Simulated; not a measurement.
# NS2Cl6Sb, a composed functional: a self-consistent calculation at fixed positions

Program: an electronic-structure code (development build), plane waves with its own PAW datasets. The cell is a crystal's, with a point defect. It was generated, and needn't be a real material.

## Input

Lengths are in Å, energies in eV and positions fractional. Keys for the starting density, mixing and convergence are left out.

```yaml
crystal:
  lattice:
    - [-0.063103, -0.023374, 7.141749]
    - [4.70396, -4.013131, 3.54256]
    - [4.815364, 4.069444, -3.625558]
  atoms:
    - { symbol: "N", position: [0.998394, 0.495715, 0.490581] }
    - { symbol: S, position: [0.199682, 0.308642, 0.680937] }
    - { symbol: S, position: [0.819743, 0.694867, 0.323244] }
    - { symbol: Cl, position: [0.291203, 0.726, 0.296918] }
    - { symbol: Cl, position: [0.704608, 0.296351, 0.713277] }
    - { symbol: Cl, position: [0.98619, 0.010587, 0.997229] }
    - { symbol: Cl, position: [0.243725, 0.180252, 0.176907] }
    - { symbol: Cl, position: [0.257353, 0.807925, 0.814267] }
    - { symbol: Sb, position: [0.74509, 0.19419, 0.182944] }
    - { symbol: Cl, position: [0.765863, 0.83469, 0.838226] }
kpoints:
  mp_grid: { grid: [2, 2, 2], shift: [0, 0, 0] }
magnetization:
  spin_polarized: false
scf:
  occupations: { method: fermi_dirac }
hamiltonian:
  pseudopotentials: { kind: paw }
  xc:
    exchange: hjs_pbesol
    correlation: pbesol
    exx: { coeff: 0.342, omega: 0.184 }
total_charge: 1
basis:
  ecutwfc: 420
```

## Result

The hybrid ran on the mesh above. Its free energy and density were then corrected to a 4×3×3 mesh, by adding the change that a PBEsol run showed between the two meshes.

- Free energy: -15017.9137 eV per cell, -1501.7914 eV per atom (its zero depends on the PAW datasets)
- Valence electrons: 73
- k-points at the start of the run: 8
- Spin: not polarised

Electrons near each atom are the smooth valence density's integral over a sphere (radii in Å: N 1.02, S 1.32, Cl 1.28, Sb 1.40). The spheres may overlap, only waves up to 11 Å⁻¹ are summed, and the values aren't ionic charges.

| Atom | Electrons |
|---|---|
| N 1 | 5.37 |
| S 2 | 5.70 |
| S 3 | 5.82 |
| Cl 4 | 6.03 |
| Cl 5 | 6.03 |
| Cl 6 | 6.09 |
| Cl 7 | 6.03 |
| Cl 8 | 6.08 |
| Sb 9 | 12.55 |
| Cl 10 | 6.02 |

Long-wave Fourier components of the smooth valence density, as its integral over the cell times exp(-iG·r), in electrons:

| h k l | d, Å | Re | Im |
|---|---|---|---|
| 0 0 1 | 6.186 | 7.34 | -6.09 |
| 0 1 0 | 6.115 | 7.28 | -6.56 |
| 1 0 -1 | 5.761 | -2.75 | 4.36 |
| 1 1 0 | 5.665 | 10.4 | 2.80 |
| 1 1 -1 | 5.362 | 11.9 | 5.78 |
| 1 0 0 | 5.328 | 10.0 | 6.18 |
| 0 1 1 | 4.759 | 9.77 | -4.79 |
| 0 1 -1 | 4.029 | 19.6 | -0.72 |
| 1 0 -2 | 3.597 | 5.29 | -3.45 |
| 2 1 -1 | 3.570 | -0.58 | 0.46 |
| 1 -1 -1 | 3.558 | 4.63 | -3.43 |
| 1 1 1 | 3.540 | 10.5 | -2.35 |
| 1 2 0 | 3.523 | 10.4 | -3.11 |
| 1 1 -2 | 3.321 | -8.59 | 2.82 |

This state isn't known to be the ground state.
